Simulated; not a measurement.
# Yb3Pd3Tl3, PBE: a self-consistent calculation at fixed positions

Program: an electronic-structure code (development build), plane waves with its own PAW datasets. The cell is strained, with displaced atoms. It was generated, and needn't be a real material.

## Input

Lengths are in Å, energies in eV and positions fractional. Keys for the starting density, mixing and convergence are left out.

```yaml
crystal:
  lattice:
    - [3.914529, 6.728996, 0.025704]
    - [-3.761749, 6.640788, 0.074811]
    - [-0.024805, 0.029313, 3.980416]
  atoms:
    - { symbol: Yb, position: [0.584498, 0.42511, 0.506505] }
    - { symbol: Yb, position: [0.397027, 0.020532, 0.485955] }
    - { symbol: Yb, position: [0.997823, 0.586691, 0.484533] }
    - { symbol: Pd, position: [0.972235, 0.021274, 0.496437] }
    - { symbol: Pd, position: [0.3493, 0.333822, 0.974476] }
    - { symbol: Pd, position: [0.677077, 0.685692, 0.994614] }
    - { symbol: Tl, position: [0.245547, 0.711091, 0.971242] }
    - { symbol: Tl, position: [0.731089, 0.023152, 0.997088] }
    - { symbol: Tl, position: [0.010827, 0.236329, 0.031056] }
kpoints:
  mp_grid: { grid: [3, 3, 5], shift: [0.0, 0.0, 0.5] }
magnetization:
  spin_polarized: true
  magnetic_field: 25.33
scf:
  occupations: { method: fermi_dirac }
hamiltonian:
  pseudopotentials: { kind: paw }
  xc: pbe
basis:
  ecutwfc: 420
```

## Result

- Free energy: -96640.5779 eV per cell, -10737.8420 eV per atom (its zero depends on the PAW datasets)
- Energy extrapolated to zero smearing: -96640.3796 eV per cell
- Valence electrons: 165
- k-points at the start of the run: 23
- Spin: collinear, with every site's spin moment under 0.01 μB

Electrons near each atom are the smooth valence density's integral over a sphere (radii in Å: Yb 1.40, Pd 1.40, Tl 1.40). The spheres may overlap, only waves up to 11 Å⁻¹ are summed, and the values aren't ionic charges.

| Atom | Electrons |
|---|---|
| Yb 1 | 22.03 |
| Yb 2 | 22.01 |
| Yb 3 | 22.02 |
| Pd 4 | 17.41 |
| Pd 5 | 17.43 |
| Pd 6 | 17.27 |
| Tl 7 | 11.44 |
| Tl 8 | 11.47 |
| Tl 9 | 11.45 |

Long-wave Fourier components of the smooth valence density, as its integral over the cell times exp(-iG·r), in electrons:

| h k l | d, Å | Re | Im |
|---|---|---|---|
| 1 0 0 | 6.723 | -4.89 | 1.62 |
| 1 1 0 | 6.683 | -5.64 | 5.15 |
| 0 1 0 | 6.590 | -5.54 | -4.59 |
| 0 0 1 | 3.980 | -16.3 | -0.29 |
| 2 1 0 | 3.892 | 9.45 | 15.7 |
| 1 -1 0 | 3.837 | 12.0 | -16.2 |
| 1 2 0 | 3.815 | 3.57 | -22.5 |
| 1 1 1 | 3.442 | -9.28 | 7.89 |
| 0 1 1 | 3.435 | -4.82 | -0.14 |
| 1 0 -1 | 3.430 | -8.33 | 4.25 |
| 1 0 1 | 3.419 | -5.88 | -4.30 |
| 1 1 -1 | 3.397 | -2.33 | 0.89 |
| 0 1 -1 | 3.379 | -3.75 | 4.93 |
| 2 0 0 | 3.361 | 23.3 | 5.03 |

This state isn't known to be the ground state.
